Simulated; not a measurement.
# PbTiF3, r2SCAN: a self-consistent calculation at fixed positions

Program: an electronic-structure code (development build), plane waves with its own PAW datasets. The cell is a known structure type with other elements put in, then strained and with its atoms displaced. It was generated, and needn't be a real material.

## Input

Lengths are in Å, energies in eV and positions fractional. Keys for the starting density, mixing and convergence are left out.

```yaml
crystal:
  lattice:
    - [3.9687, -0.014492, -0.003675]
    - [-0.014492, 4.053723, -0.034691]
    - [-0.0038, -0.035876, 4.131509]
  atoms:
    - { symbol: Pb, position: [0.02529, 0.990323, 0.968309] }
    - { symbol: Ti, position: [0.507583, 0.482531, 0.521883] }
    - { symbol: F, position: [0.500248, 0.531351, 0.052166] }
    - { symbol: F, position: [0.493369, 0.03155, 0.585309] }
    - { symbol: F, position: [0.026167, 0.476839, 0.585963] }
kpoints:
  mp_grid: { grid: [5, 5, 4], shift: [0.0, 0.0, 0.0] }
magnetization:
  spin_polarized: false
scf:
  occupations: { method: fermi_dirac }
  lower_state_search: "off"
hamiltonian:
  pseudopotentials: { kind: paw }
  xc: r2scan
basis:
  ecutwfc: 500
```

## Result

- Free energy: -16855.7969 eV per cell, -3371.1594 eV per atom (its zero depends on the PAW datasets)
- Energy extrapolated to zero smearing: -16855.6910 eV per cell
- Valence electrons: 47
- k-points at the start of the run: 51
- Spin: not polarised

Electrons near each atom are the smooth valence density's integral over a sphere (radii in Å: Pb 1.40, Ti 1.40, F 0.96). The spheres may overlap, only waves up to 11 Å⁻¹ are summed, and the values aren't ionic charges.

| Atom | Electrons |
|---|---|
| Pb 1 | 11.96 |
| Ti 2 | 11.60 |
| F 3 | 6.77 |
| F 4 | 6.81 |
| F 5 | 6.81 |

Long-wave Fourier components of the smooth valence density, as its integral over the cell times exp(-iG·r), in electrons:

| h k l | d, Å | Re | Im |
|---|---|---|---|
| 0 0 1 | 4.131 | -4.03 | 7.37 |
| 0 1 0 | 4.053 | -5.18 | -1.29 |
| 1 0 0 | 3.969 | -5.45 | -2.30 |
| 0 1 -1 | 2.918 | 7.95 | 1.72 |
| 0 1 1 | 2.869 | 10.2 | 5.83 |
| 1 0 -1 | 2.865 | 8.15 | -2.59 |
| 1 0 1 | 2.859 | 9.54 | 1.64 |
| 1 -1 0 | 2.846 | 8.85 | -1.26 |
| 1 1 0 | 2.825 | 8.63 | -0.33 |
| 1 -1 1 | 2.356 | 12.1 | -3.87 |
| 1 1 -1 | 2.347 | 12.5 | 1.83 |
| 1 -1 -1 | 2.332 | 11.0 | 4.52 |
| 1 1 1 | 2.318 | 11.0 | -6.78 |
| 0 0 2 | 2.066 | 16.3 | -9.52 |

This state isn't known to be the ground state.
